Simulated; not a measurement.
# CdK2, PBEsol: a self-consistent calculation at fixed positions

Program: an electronic-structure code (development build), plane waves with its own PAW datasets. The cell is a known structure type with other elements put in, at an estimated volume. It was generated, and needn't be a real material.

## Input

Lengths are in Å, energies in eV and positions fractional. Keys for the starting density, mixing and convergence are left out.

```yaml
crystal:
  lattice:
    - [0.0, 4.315899, 0.0]
    - [4.315899, 0.0, 0.0]
    - [2.15795, 2.15795, -7.678098]
  atoms:
    - { symbol: Cd, position: [0.0, 0.0, 0.0] }
    - { symbol: K, position: [0.37, 0.37, 0.26] }
    - { symbol: K, position: [0.63, 0.63, 0.74] }
kpoints:
  mp_grid: { grid: [4, 4, 3], shift: [0.0, 0.0, 0.5] }
magnetization:
  spin_polarized: false
scf:
  occupations: { method: fermi_dirac }
  lower_state_search: "off"
hamiltonian:
  pseudopotentials: { kind: paw }
  xc: pbesol
basis:
  ecutwfc: 420
```

## Result

- Free energy: -11216.0497 eV per cell, -3738.6832 eV per atom (its zero depends on the PAW datasets)
- Energy extrapolated to zero smearing: -11216.0241 eV per cell
- Valence electrons: 38
- k-points at the start of the run: 17
- Spin: not polarised

Electrons near each atom are the smooth valence density's integral over a sphere (radii in Å: Cd 1.40, K 1.40). The spheres may overlap, only waves up to 11 Å⁻¹ are summed, and the values aren't ionic charges.

| Atom | Electrons |
|---|---|
| Cd 1 | 18.64 |
| K 2 | 7.82 |
| K 3 | 7.82 |

Long-wave Fourier components of the smooth valence density, as its integral over the cell times exp(-iG·r), in electrons:

| h k l | d, Å | Re | Im |
|---|---|---|---|
| 0 0 1 | 7.678 | 17.8 | 0.00 |
| 0 1 0 | 4.155 | 7.37 | 0.00 |
| 0 1 1 | 4.155 | 7.37 | 0.00 |
| 1 0 0 | 4.155 | 7.37 | 0.00 |
| 1 0 1 | 4.155 | 7.37 | 0.00 |
| 0 0 2 | 3.839 | 3.49 | 0.00 |
| 0 1 -1 | 3.300 | 22.6 | 0.00 |
| 1 0 2 | 3.300 | 22.6 | 0.00 |
| 1 0 -1 | 3.300 | 22.6 | 0.00 |
| 0 1 2 | 3.300 | 22.6 | 0.00 |
| 1 -1 0 | 3.052 | 23.8 | 0.00 |
| 1 1 1 | 3.052 | 23.8 | 0.00 |
| 1 -1 1 | 2.836 | 12.2 | 0.00 |
| 1 -1 -1 | 2.836 | 12.2 | 0.00 |

This state isn't known to be the ground state.
